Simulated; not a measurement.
# Sc, a composed functional: a self-consistent calculation at fixed positions

Program: an electronic-structure code (development build), plane waves with its own PAW datasets. The system is an isolated atom, molecule or cluster in a periodic box.

## Input

Lengths are in Å, energies in eV and positions fractional. Keys for the starting density, mixing and convergence are left out.

```yaml
crystal:
  lattice:
    - [10.230661, 0.0, 0.0]
    - [0.0, 10.587688, 0.0]
    - [0.0, 0.0, 8.775379]
  atoms:
    - { symbol: Sc, position: [0.870442, 0.574877, 0.420505] }
kpoints:
  mp_grid: { grid: [1, 1, 1], shift: [0.0, 0.0, 0.0] }
magnetization:
  spin_polarized: false
scf:
  occupations: { method: fermi_dirac }
  lower_state_search: "off"
hamiltonian:
  pseudopotentials: { kind: paw }
  xc: { exchange: r2scan, correlation: pbe }
basis:
  ecutwfc: 500
```

## Result

- Free energy: -2135.5995 eV per cell, -2135.5995 eV per atom (its zero depends on the PAW datasets)
- Energy extrapolated to zero smearing: -2135.4730 eV per cell
- Valence electrons: 11
- k-points at the start of the run: 1
- Spin: not polarised

Electrons near each atom are the smooth valence density's integral over a sphere (radii in Å: Sc 1.40). The spheres may overlap, only waves up to 11 Å⁻¹ are summed, and the values aren't ionic charges.

| Atom | Electrons |
|---|---|
| Sc 1 | 9.14 |

Long-wave Fourier components of the smooth valence density, as its integral over the cell times exp(-iG·r), in electrons:

| h k l | d, Å | Re | Im |
|---|---|---|---|
| 0 1 0 | 10.588 | -9.14 | 4.65 |
| 1 0 0 | 10.231 | 7.00 | 7.42 |
| 0 0 1 | 8.775 | -8.71 | -4.75 |
| 1 1 0 | 7.357 | -9.03 | -3.23 |
| 1 -1 0 | 7.357 | -2.71 | -9.20 |
| 0 1 1 | 6.756 | 9.34 | 0.27 |
| 0 1 -1 | 6.756 | 5.28 | -7.70 |
| 1 0 1 | 6.661 | -2.37 | -9.00 |
| 1 0 -1 | 6.661 | -8.85 | -2.88 |
| 1 1 1 | 5.638 | 5.87 | 6.58 |
| 1 1 -1 | 5.638 | 8.71 | -1.37 |
| 1 -1 1 | 5.638 | -1.87 | 8.62 |
| 1 -1 -1 | 5.638 | 6.24 | 6.23 |
| 0 2 0 | 5.294 | 5.10 | -6.99 |

A later search on this cell and these settings reached a state 10 meV per atom lower, so the state above isn't the ground state.
